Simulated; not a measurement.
# In2Ga, HSE06: a self-consistent calculation at fixed positions

Program: an electronic-structure code (development build), plane waves with its own PAW datasets. The cell is a known structure type with other elements put in, then strained and with its atoms displaced. It was generated, and needn't be a real material.

## Input

Lengths are in Å, energies in eV and positions fractional. Keys for the starting density, mixing and convergence are left out.

```yaml
crystal:
  lattice:
    - [-0.008294, 3.050505, 3.033733]
    - [3.01626, -0.000303, 3.025742]
    - [3.018866, 3.045119, -0.002909]
  atoms:
    - { symbol: In, position: [0.207915, 0.130597, 0.264843] }
    - { symbol: In, position: [0.75088, 0.755552, 0.728212] }
    - { symbol: Ga, position: [0.959964, 0.025681, 0.028078] }
kpoints:
  mp_grid: { grid: [3, 3, 3], shift: [0, 0, 0] }
magnetization:
  spin_polarized: false
scf:
  occupations: { method: methfessel_paxton, width: 0.0158 }
hamiltonian:
  pseudopotentials: { kind: paw }
  xc: hse06
basis:
  ecutwfc: 420
```

## Result

The hybrid ran on the mesh above. Its free energy and density were then corrected to a 5×5×5 mesh, by adding the change that a PBE run showed between the two meshes.

- Free energy: -14982.9859 eV per cell, -4994.3286 eV per atom (its zero depends on the PAW datasets)
- Valence electrons: 39
- k-points at the start of the run: 14
- Spin: not polarised

Electrons near each atom are the smooth valence density's integral over a sphere (radii in Å: In 1.40, Ga 1.40). The spheres may overlap, only waves up to 11 Å⁻¹ are summed, and the values aren't ionic charges.

| Atom | Electrons |
|---|---|
| In 1 | 12.06 |
| In 2 | 11.88 |
| Ga 3 | 12.83 |

Long-wave Fourier components of the smooth valence density, as its integral over the cell times exp(-iG·r), in electrons:

| h k l | d, Å | Re | Im |
|---|---|---|---|
| 1 0 0 | 3.511 | 11.8 | 2.76 |
| 0 0 1 | 3.503 | 7.79 | -1.78 |
| 0 1 0 | 3.499 | 15.9 | 0.68 |
| 1 1 1 | 3.498 | 3.85 | -4.24 |
| 1 0 1 | 3.048 | -6.00 | -1.64 |
| 1 1 0 | 3.031 | -2.52 | -5.36 |
| 0 1 1 | 3.022 | -4.99 | -8.49 |
| 2 1 1 | 2.151 | 14.3 | 6.45 |
| 1 -1 0 | 2.148 | 16.5 | 0.65 |
| 0 1 -1 | 2.147 | 15.9 | 3.13 |
| 1 1 2 | 2.144 | 15.5 | 3.10 |
| 1 0 -1 | 2.144 | 16.6 | 4.09 |
| 1 2 1 | 2.136 | 11.6 | 3.63 |
| 2 0 1 | 1.838 | 4.82 | 1.67 |

This state isn't known to be the ground state.
